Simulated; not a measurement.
# Sr2Pd2Pb2, r2SCANh: a self-consistent calculation at fixed positions

Program: an electronic-structure code (development build), plane waves with its own PAW datasets. The cell is a known structure type with other elements put in, at an estimated volume. It was generated, and needn't be a real material.

## Input

Lengths are in Å, energies in eV and positions fractional. Keys for the starting density, mixing and convergence are left out.

```yaml
crystal:
  lattice:
    - [2.33898697, 4.05124243, 0.0]
    - [-2.33898697, 4.05124243, 0.0]
    - [0.0, 0.0, 8.46523146]
  atoms:
    - { symbol: Sr, position: [0.3333, 0.3334, 0.25], spin: 0.0 }
    - { symbol: Sr, position: [0.6666, 0.6667, 0.75], spin: 0.0 }
    - { symbol: Pd, position: [0.0, 0.0, 0.0], spin: 1.0 }
    - { symbol: Pd, position: [0.0, 0.0, 0.5], spin: 1.0 }
    - { symbol: Pb, position: [0.3333, 0.3334, 0.75], spin: 0.0 }
    - { symbol: Pb, position: [0.6666, 0.6667, 0.25], spin: 0.0 }
kpoints:
  mp_grid: { grid: [3, 3, 1], shift: [0, 0, 0] }
magnetization:
  spin_polarized: true
scf:
  occupations: { method: fermi_dirac }
hamiltonian:
  pseudopotentials: { kind: paw }
  xc: r2scanh
basis:
  ecutwfc: 500
```

## Result

The hybrid ran on the mesh above. Its free energy and density were then corrected to a 5×5×2 mesh, by adding the change that an r2SCAN run showed between the two meshes.

- Free energy: -44916.3923 eV per cell, -7486.0654 eV per atom (its zero depends on the PAW datasets)
- Valence electrons: 84
- k-points at the start of the run: 4
- Spin: collinear
- Total spin moment of the cell: about 1.1 μB

Electrons near each atom are the smooth valence density's integral over a sphere (radii in Å: Sr 1.40, Pd 1.40, Pb 1.40). The spheres may overlap, only waves up to 11 Å⁻¹ are summed, and the values aren't ionic charges. The spin moments are the program's own, from other spheres that don't overlap.

| Atom | Electrons | Spin moment, μB |
|---|---|---|
| Sr 1 | 8.31 | 0.06 |
| Sr 2 | 8.31 | 0.06 |
| Pd 3 | 17.08 | 0.06 |
| Pd 4 | 17.08 | 0.06 |
| Pb 5 | 12.25 | 0.12 |
| Pb 6 | 12.25 | 0.12 |

Long-wave Fourier components of the smooth valence density, as its integral over the cell times exp(-iG·r), in electrons:

| h k l | d, Å | Re | Im |
|---|---|---|---|
| 0 0 2 | 4.233 | -4.02 | 0.00 |
| 0 1 0 | 4.051 | 12.5 | 0.01 |
| 1 0 0 | 4.051 | 12.5 | -0.01 |
| 1 1 0 | 4.051 | 12.5 | 0.00 |
| 0 1 1 | 3.654 | 5.77 | 0.00 |
| 0 1 -1 | 3.654 | -5.77 | 0.00 |
| 1 0 1 | 3.654 | 5.77 | 0.00 |
| 1 0 -1 | 3.654 | -5.77 | 0.00 |
| 1 1 1 | 3.654 | -5.78 | 0.00 |
| 1 1 -1 | 3.654 | 5.78 | 0.00 |
| 0 1 2 | 2.927 | 34.6 | 0.00 |
| 0 1 -2 | 2.927 | 34.6 | 0.00 |
| 1 0 2 | 2.927 | 34.6 | 0.00 |
| 1 0 -2 | 2.927 | 34.6 | 0.00 |

This state isn't known to be the ground state.
